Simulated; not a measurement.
# Ta2O7SrRh2, PBE: a self-consistent calculation at fixed positions

Program: an electronic-structure code (development build), plane waves with its own PAW datasets. The cell is a known structure type with other elements put in, at an estimated volume. It was generated, and needn't be a real material.

## Input

Lengths are in Å, energies in eV and positions fractional. Keys for the starting density, mixing and convergence are left out.

```yaml
crystal:
  lattice:
    - [0.0, 3.991241, 0.0]
    - [3.991241, 0.0, 0.0]
    - [1.99562, 1.99562, -9.195243]
  atoms:
    - { symbol: Ta, position: [0.38532, 0.38532, 0.22936] }
    - { symbol: Ta, position: [0.61468, 0.61468, 0.77064] }
    - { symbol: O, position: [0.2817, 0.2817, 0.4366] }
    - { symbol: O, position: [0.7183, 0.7183, 0.5634] }
    - { symbol: O, position: [0.6014, 0.1014, 0.7972] }
    - { symbol: O, position: [0.1014, 0.6014, 0.7972] }
    - { symbol: O, position: [0.3986, 0.8986, 0.2028] }
    - { symbol: O, position: [0.8986, 0.3986, 0.2028] }
    - { symbol: Sr, position: [0.0, 0.0, 0.0] }
    - { symbol: O, position: [0.5, 0.5, 0.0] }
    - { symbol: Rh, position: [0.75, 0.25, 0.5] }
    - { symbol: Rh, position: [0.25, 0.75, 0.5] }
kpoints:
  mp_grid: { grid: [5, 5, 2], shift: [0.5, 0.5, 0.5] }
magnetization:
  spin_polarized: false
scf:
  occupations: { method: cold, width: 0.1347 }
  lower_state_search: "off"
hamiltonian:
  pseudopotentials: { kind: paw }
  xc: pbe
basis:
  ecutwfc: 420
```

## Result

- Free energy: -40190.2838 eV per cell, -3349.1903 eV per atom (its zero depends on the PAW datasets)
- Energy extrapolated to zero smearing: -40190.2764 eV per cell
- Valence electrons: 112
- k-points at the start of the run: 15
- Spin: not polarised

Electrons near each atom are the smooth valence density's integral over a sphere (radii in Å: Ta 1.40, O 0.95, Sr 1.40, Rh 1.40). The spheres may overlap, only waves up to 11 Å⁻¹ are summed, and the values aren't ionic charges.

| Atom | Electrons |
|---|---|
| Ta 1 | 11.79 |
| Ta 2 | 11.79 |
| O 3 | 5.87 |
| O 4 | 5.87 |
| O 5 | 5.77 |
| O 6 | 5.77 |
| O 7 | 5.77 |
| O 8 | 5.77 |
| Sr 9 | 8.05 |
| O 10 | 5.73 |
| Rh 11 | 16.51 |
| Rh 12 | 16.51 |

Long-wave Fourier components of the smooth valence density, as its integral over the cell times exp(-iG·r), in electrons:

| h k l | d, Å | Re | Im |
|---|---|---|---|
| 0 0 1 | 9.195 | -18.1 | 0.00 |
| 0 0 2 | 4.598 | 11.4 | 0.00 |
| 0 1 0 | 3.900 | -13.4 | 0.00 |
| 0 1 1 | 3.900 | -13.4 | 0.00 |
| 1 0 0 | 3.900 | -13.4 | 0.00 |
| 1 0 1 | 3.900 | -13.4 | 0.00 |
| 0 1 -1 | 3.345 | 13.6 | 0.00 |
| 1 0 -1 | 3.345 | 13.6 | 0.00 |
| 0 1 2 | 3.345 | 13.6 | 0.00 |
| 1 0 2 | 3.345 | 13.6 | 0.00 |
| 0 0 3 | 3.065 | -34.6 | 0.00 |
| 1 1 1 | 2.822 | -8.86 | 0.00 |
| 1 -1 0 | 2.822 | -8.86 | 0.00 |
| 0 1 -2 | 2.705 | 3.06 | 0.00 |

This state isn't known to be the ground state.
